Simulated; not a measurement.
# TmPb, PBE: a self-consistent calculation at fixed positions

Program: an electronic-structure code (development build), plane waves with its own PAW datasets. The cell is a known structure type with other elements put in, then strained and with its atoms displaced. It was generated, and needn't be a real material.

## Input

Lengths are in Å, energies in eV and positions fractional. Keys for the starting density, mixing and convergence are left out.

```yaml
crystal:
  lattice:
    - [3.870415, 0.007887, -0.005063]
    - [0.007887, 3.871106, -0.00278]
    - [-0.005063, -0.00278, 3.891742]
  atoms:
    - { symbol: Tm, position: [0.950221, 0.020948, 0.979002] }
    - { symbol: Pb, position: [0.41635, 0.511919, 0.472158] }
kpoints:
  mp_grid: { grid: [5, 5, 5], shift: [0.5, 0.0, 0.0] }
magnetization:
  spin_polarized: false
scf:
  occupations: { method: fermi_dirac }
  lower_state_search: "off"
hamiltonian:
  pseudopotentials: { kind: paw }
  xc: pbe
basis:
  ecutwfc: 420
```

## Result

- Free energy: -24818.8505 eV per cell, -12409.4252 eV per atom (its zero depends on the PAW datasets)
- Energy extrapolated to zero smearing: -24818.6726 eV per cell
- Valence electrons: 37
- k-points at the start of the run: 63
- Spin: not polarised

Electrons near each atom are the smooth valence density's integral over a sphere (radii in Å: Tm 1.40, Pb 1.40). The spheres may overlap, only waves up to 11 Å⁻¹ are summed, and the values aren't ionic charges.

| Atom | Electrons |
|---|---|
| Tm 1 | 20.88 |
| Pb 2 | 12.11 |

Long-wave Fourier components of the smooth valence density, as its integral over the cell times exp(-iG·r), in electrons:

| h k l | d, Å | Re | Im |
|---|---|---|---|
| 0 0 1 | 3.892 | 8.44 | 0.71 |
| 0 1 0 | 3.871 | 8.32 | -1.64 |
| 1 0 0 | 3.870 | 8.84 | 0.75 |
| 1 0 -1 | 2.748 | 21.1 | 5.02 |
| 0 1 -1 | 2.747 | 21.0 | -5.57 |
| 1 1 0 | 2.743 | 20.8 | 5.63 |
| 0 1 1 | 2.743 | 21.7 | 0.68 |
| 1 0 1 | 2.741 | 18.7 | 10.8 |
| 1 -1 0 | 2.732 | 19.0 | 10.2 |
| 1 1 -1 | 2.245 | 8.13 | -0.74 |
| 1 1 1 | 2.239 | 8.27 | 1.04 |
| 1 -1 -1 | 2.237 | 7.77 | 1.91 |
| 1 -1 1 | 2.235 | 7.29 | 3.55 |
| 0 0 2 | 1.946 | 14.8 | 4.35 |

This state isn't known to be the ground state.
